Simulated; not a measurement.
# HgB3La2Ni5, PBE +U: a self-consistent calculation at fixed positions

Program: an electronic-structure code (development build), plane waves with its own PAW datasets. The cell is a crystal's, with a point defect. It was generated, and needn't be a real material.

## Input

Lengths are in Å, energies in eV and positions fractional. Keys for the starting density, mixing and convergence are left out.

```yaml
crystal:
  lattice:
    - [-0.003231, 5.532049, 0.001518]
    - [5.255624, -2.76909, -0.002074]
    - [1.0513, 2.763779, -5.984502]
  atoms:
    - { symbol: Hg, position: [0.393092, 0.609347, 0.86419] }
    - { symbol: B, position: [0.622251, 0.404892, 0.138609] }
    - { symbol: La, position: [0.119887, 0.83961, 0.650014] }
    - { symbol: La, position: [0.938451, 0.184809, 0.289243] }
    - { symbol: Ni, position: [0.400431, 0.249971, 0.926094] }
    - { symbol: Ni, position: [0.050159, 0.736336, 0.145158] }
    - { symbol: Ni, position: [0.531772, 0.699493, 0.111526] }
    - { symbol: Ni, position: [0.959137, 0.269594, 0.906913] }
    - { symbol: Ni, position: [0.422392, 0.444059, 0.53824] }
    - { symbol: B, position: [0.438183, 0.069658, 0.182175] }
    - { symbol: B, position: [0.548809, 0.962019, 0.833139] }
kpoints:
  mp_grid: { grid: [4, 4, 3], shift: [0.0, 0.0, 0.0] }
magnetization:
  spin_polarized: false
scf:
  occupations: { method: tetrahedron }
  lower_state_search: "off"
hamiltonian:
  pseudopotentials: { kind: paw }
  xc: pbe
  hubbard:
    projectors: all-electron-ortho-atomic
    sites: [{ species: Ni, l: d, u_eff: 4.97 }]
basis:
  ecutwfc: 420
```

## Result

- Free energy: -55963.3780 eV per cell, -5087.5798 eV per atom (its zero depends on the PAW datasets)
- Valence electrons: 141
- k-points at the start of the run: 26
- Spin: not polarised

Electrons near each atom are the smooth valence density's integral over a sphere (radii in Å: Hg 1.40, B 1.15, La 1.40, Ni 1.38). The spheres may overlap, only waves up to 11 Å⁻¹ are summed, and the values aren't ionic charges.

| Atom | Electrons |
|---|---|
| Hg 1 | 19.94 |
| B 2 | 2.81 |
| La 3 | 8.17 |
| La 4 | 8.34 |
| Ni 5 | 18.28 |
| Ni 6 | 17.76 |
| Ni 7 | 18.41 |
| Ni 8 | 18.13 |
| Ni 9 | 17.63 |
| B 10 | 2.79 |
| B 11 | 3.06 |

Eigenvalues of the Hubbard occupation matrices (for one spin):

- Ni 5 3d: 0.85 0.89 0.91 0.92 0.93
- Ni 6 3d: 0.83 0.90 0.92 0.93 0.94
- Ni 7 3d: 0.84 0.90 0.92 0.92 0.94
- Ni 8 3d: 0.86 0.90 0.91 0.92 0.93
- Ni 9 3d: 0.89 0.89 0.92 0.93 0.94

Long-wave Fourier components of the smooth valence density, as its integral over the cell times exp(-iG·r), in electrons:

| h k l | d, Å | Re | Im |
|---|---|---|---|
| 0 0 1 | 5.985 | 44.3 | 6.52 |
| 0 1 0 | 5.174 | -27.4 | 1.94 |
| 1 -1 0 | 4.655 | 20.4 | 16.6 |
| 1 0 1 | 4.650 | 12.4 | -14.8 |
| 1 -1 1 | 4.395 | -17.5 | 16.4 |
| 1 0 0 | 4.393 | -18.9 | -24.9 |
| 0 1 1 | 4.301 | 17.4 | -4.69 |
| 0 1 -1 | 3.616 | -21.0 | 10.2 |
| 1 -1 -1 | 3.222 | 2.50 | 4.27 |
| 1 0 2 | 3.219 | -16.2 | -7.88 |
| 0 0 2 | 2.993 | 16.1 | -0.39 |
| 1 0 -1 | 2.972 | -10.8 | 8.11 |
| 1 -1 2 | 2.972 | -4.00 | -1.53 |
| 1 -2 0 | 2.947 | -19.4 | -9.23 |

This state isn't known to be the ground state.
